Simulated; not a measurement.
# Zr6Ga4, r2SCAN: a self-consistent calculation at fixed positions

Program: an electronic-structure code (development build), plane waves with its own PAW datasets. The cell is a slab in vacuum. It was generated, and needn't be a real material.

## Input

Lengths are in Å, energies in eV and positions fractional. Keys for the starting density, mixing and convergence are left out.

```yaml
crystal:
  lattice:
    - [7.368388, 0.0, 0.0]
    - [0.100932, -3.695024, 0.0]
    - [0.0, 0.0, 24.03859282]
  atoms:
    - { symbol: Zr, position: [0.026337, 0.98012, 0.45667254] }
    - { symbol: Zr, position: [0.517797, 0.040319, 0.60888932] }
    - { symbol: Zr, position: [0.210515, 0.479456, 0.35359807] }
    - { symbol: Zr, position: [0.289464, 0.536474, 0.51705036] }
    - { symbol: Zr, position: [0.769307, 0.526265, 0.55539089] }
    - { symbol: Zr, position: [0.67879, 0.468804, 0.41462974] }
    - { symbol: Ga, position: [0.391367, 0.0064, 0.42406019] }
    - { symbol: Ga, position: [0.12242, 0.030423, 0.57535397] }
    - { symbol: Ga, position: [0.641527, 0.064063, 0.49745662] }
    - { symbol: Ga, position: [0.850088, 0.011216, 0.64640193] }
kpoints:
  mp_grid: { grid: [3, 5, 1], shift: [0.0, 0.5, 0.0] }
magnetization:
  spin_polarized: false
scf:
  occupations: { method: cold, width: 0.0536 }
  lower_state_search: "off"
hamiltonian:
  pseudopotentials: { kind: paw }
  xc: r2scan
efield:
  axis: 3
  dipole_correction: true
  amplitude: 0.095
basis:
  ecutwfc: 500
```

## Result

- Free energy: -40327.1264 eV per cell, -4032.7126 eV per atom (its zero depends on the PAW datasets)
- Energy extrapolated to zero smearing: -40327.1253 eV per cell
- Valence electrons: 124
- k-points at the start of the run: 8
- Spin: not polarised

Electrons near each atom are the smooth valence density's integral over a sphere (radii in Å: Zr 1.40, Ga 1.40). The spheres may overlap, only waves up to 11 Å⁻¹ are summed, and the values aren't ionic charges.

| Atom | Electrons |
|---|---|
| Zr 1 | 9.92 |
| Zr 2 | 10.02 |
| Zr 3 | 9.77 |
| Zr 4 | 10.05 |
| Zr 5 | 10.18 |
| Zr 6 | 9.92 |
| Ga 7 | 12.35 |
| Ga 8 | 12.20 |
| Ga 9 | 12.69 |
| Ga 10 | 11.94 |

Long-wave Fourier components of the smooth valence density, as its integral over the cell times exp(-iG·r), in electrons:

| h k l | d, Å | Re | Im |
|---|---|---|---|
| 0 0 1 | 24.039 | -105 | 4.14 |
| 0 0 2 | 12.019 | 58.4 | -5.69 |
| 0 0 3 | 8.013 | -12.2 | 3.52 |
| 1 0 0 | 7.366 | -4.47 | 2.27 |
| 1 0 1 | 7.043 | -8.39 | 3.33 |
| 1 0 -1 | 7.043 | 19.7 | -7.23 |
| 1 0 2 | 6.280 | 8.58 | -7.02 |
| 1 0 -2 | 6.280 | -23.5 | 9.42 |
| 0 0 4 | 6.010 | -13.4 | 1.02 |
| 1 0 3 | 5.423 | 1.83 | 7.40 |
| 1 0 -3 | 5.423 | 11.2 | -8.72 |
| 0 0 5 | 4.808 | 15.9 | -4.66 |
| 1 0 4 | 4.656 | -11.7 | -4.65 |
| 1 0 -4 | 4.656 | 7.91 | 6.99 |

This state isn't known to be the ground state.
